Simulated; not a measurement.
# Rb4Br4Cl, r2SCAN: a self-consistent calculation at fixed positions

Program: an electronic-structure code (development build), plane waves with its own PAW datasets. The cell is a crystal's, with a point defect. It was generated, and needn't be a real material.

## Input

Lengths are in Å, energies in eV and positions fractional. Keys for the starting density, mixing and convergence are left out.

```yaml
crystal:
  lattice:
    - [-3.572527, 0.001131, 3.602364]
    - [3.591093, -7.179835, 3.618667]
    - [3.622214, 7.213218, 3.654313]
  atoms:
    - { symbol: Rb, position: [0.997445, 0.9475, 0.941095] }
    - { symbol: Rb, position: [0.014615, 0.498579, 0.494728] }
    - { symbol: Rb, position: [0.476015, 0.025557, 0.472521] }
    - { symbol: Rb, position: [0.497052, 0.532015, 0.00098] }
    - { symbol: Br, position: [0.005326, 0.259658, 0.73178] }
    - { symbol: Br, position: [0.026055, 0.751189, 0.230842] }
    - { symbol: Br, position: [0.489912, 0.233174, 0.226533] }
    - { symbol: Br, position: [0.478038, 0.744673, 0.708281] }
    - { symbol: Cl, position: [0.965026, 0.593735, 0.857554] }
kpoints:
  mp_grid: { grid: [4, 2, 2], shift: [0.5, 0.5, 0.0] }
magnetization:
  spin_polarized: false
scf:
  occupations: { method: fermi_dirac }
  lower_state_search: "off"
hamiltonian:
  pseudopotentials: { kind: paw }
  xc: r2scan
basis:
  ecutwfc: 500
```

## Result

- Free energy: -25381.3860 eV per cell, -2820.1540 eV per atom (its zero depends on the PAW datasets)
- Energy extrapolated to zero smearing: -25381.2881 eV per cell
- Valence electrons: 71
- k-points at the start of the run: 8
- Spin: not polarised

Electrons near each atom are the smooth valence density's integral over a sphere (radii in Å: Rb 1.40, Br 1.40, Cl 1.28). The spheres may overlap, only waves up to 11 Å⁻¹ are summed, and the values aren't ionic charges.

| Atom | Electrons |
|---|---|
| Rb 1 | 7.46 |
| Rb 2 | 7.46 |
| Rb 3 | 7.45 |
| Rb 4 | 7.49 |
| Br 5 | 6.01 |
| Br 6 | 6.07 |
| Br 7 | 6.08 |
| Br 8 | 6.09 |
| Cl 9 | 6.20 |

Long-wave Fourier components of the smooth valence density, as its integral over the cell times exp(-iG·r), in electrons:

| h k l | d, Å | Re | Im |
|---|---|---|---|
| 0 0 1 | 8.371 | 3.01 | 6.00 |
| 0 1 0 | 8.320 | -5.67 | 6.48 |
| 0 1 -1 | 7.196 | 0.14 | 9.90 |
| 0 1 1 | 5.122 | -6.60 | 2.01 |
| 1 0 0 | 5.073 | 5.36 | -2.51 |
| 0 1 -2 | 4.356 | 1.37 | 0.12 |
| 1 0 1 | 4.352 | 1.78 | 9.17 |
| 1 1 0 | 4.344 | -4.81 | 3.37 |
| 0 2 -1 | 4.334 | -0.76 | -2.45 |
| 1 0 -1 | 4.325 | 4.48 | -4.86 |
| 1 -1 0 | 4.319 | -5.19 | -5.49 |
| 0 0 2 | 4.186 | 2.90 | 5.28 |
| 0 2 0 | 4.160 | 4.84 | -5.76 |
| 1 -1 1 | 4.147 | 5.06 | -3.69 |

This state isn't known to be the ground state.
